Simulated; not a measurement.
# Li3SmBi2, PBE with spin-orbit coupling: a self-consistent calculation at fixed positions

Program: an electronic-structure code (development build), plane waves with its own PAW datasets. The cell is a known structure type with other elements put in, then strained and with its atoms displaced. It was generated, and needn't be a real material.

## Input

Lengths are in Å, energies in eV and positions fractional. Keys for the starting density, mixing and convergence are left out.

```yaml
crystal:
  lattice:
    - [2.350811, 4.095388, -0.021805]
    - [-2.313541, 4.07387, 0.001759]
    - [-0.037658, -0.018495, 7.55777]
  atoms:
    - { symbol: Li, position: [0.366465, 0.2549, 0.649039] }
    - { symbol: Li, position: [0.684677, 0.701077, 0.382634] }
    - { symbol: Li, position: [0.025891, 0.920801, 0.499111] }
    - { symbol: Sm, position: [0.036406, 0.991212, 0.989011], spin: 5, spin_axis: [-0.00498, -0.00245, 0.99998] }
    - { symbol: Bi, position: [0.416166, 0.304053, 0.235503] }
    - { symbol: Bi, position: [0.624327, 0.615695, 0.733541] }
kpoints:
  mp_grid: { grid: [5, 5, 3], shift: [0.5, 0.0, 0.0] }
magnetization:
  noncollinear: true
  spin_orbit: true
scf:
  occupations: { method: fermi_dirac }
hamiltonian:
  pseudopotentials: { kind: paw_fr }
  xc: pbe
basis:
  ecutwfc: 420
```

## Result

- Free energy: -33747.5964 eV per cell, -5624.5994 eV per atom (its zero depends on the PAW datasets)
- Energy extrapolated to zero smearing: -33747.4575 eV per cell
- Valence electrons: 55
- k-points at the start of the run: 75
- Spin: spinor wavefunctions
- Total spin moment of the cell: about (-4.5, -2.0, 2.3) μB

Electrons near each atom are the smooth valence density's integral over a sphere (radii in Å: Li 1.40, Sm 1.40, Bi 1.40). The spheres may overlap, only waves up to 11 Å⁻¹ are summed, and the values aren't ionic charges. The spin moments are the program's own, under a smooth weight round each atom that overlaps its neighbours', so an atom can show some of a neighbour's spin and they needn't add up to the total.

| Atom | Electrons | Spin moment (x, y, z), μB |
|---|---|---|
| Li 1 | 2.78 | 0.01, 0.00, -0.01 |
| Li 2 | 2.76 | 0.01, 0.01, -0.01 |
| Li 3 | 2.54 | 0.01, 0.00, 0.00 |
| Sm 4 | 13.70 | -4.34, -1.95, 2.19 |
| Bi 5 | 13.03 | 0.02, 0.01, -0.01 |
| Bi 6 | 13.10 | 0.02, 0.01, -0.01 |

Long-wave Fourier components of the smooth valence density, as its integral over the cell times exp(-iG·r), in electrons:

| h k l | d, Å | Re | Im |
|---|---|---|---|
| 0 0 1 | 7.557 | 7.73 | 1.29 |
| 1 1 0 | 4.085 | 8.43 | -1.32 |
| 1 0 0 | 4.066 | -5.91 | -0.36 |
| 0 1 0 | 4.035 | 0.92 | -1.34 |
| 0 0 2 | 3.779 | -7.34 | -2.27 |
| 1 1 -1 | 3.600 | -6.92 | -3.32 |
| 1 0 -1 | 3.598 | 18.0 | -5.14 |
| 1 1 1 | 3.586 | 26.6 | 2.44 |
| 0 1 1 | 3.568 | -2.95 | -4.92 |
| 1 0 1 | 3.564 | 0.50 | -1.99 |
| 0 1 -1 | 3.550 | 21.3 | 0.74 |
| 1 0 -2 | 2.784 | 23.2 | -6.69 |
| 1 1 -2 | 2.780 | 8.34 | -2.39 |
| 1 1 2 | 2.767 | 13.0 | -0.03 |

This state isn't known to be the ground state. An open f shell has many self-consistent states, and a run often ends in a higher one.
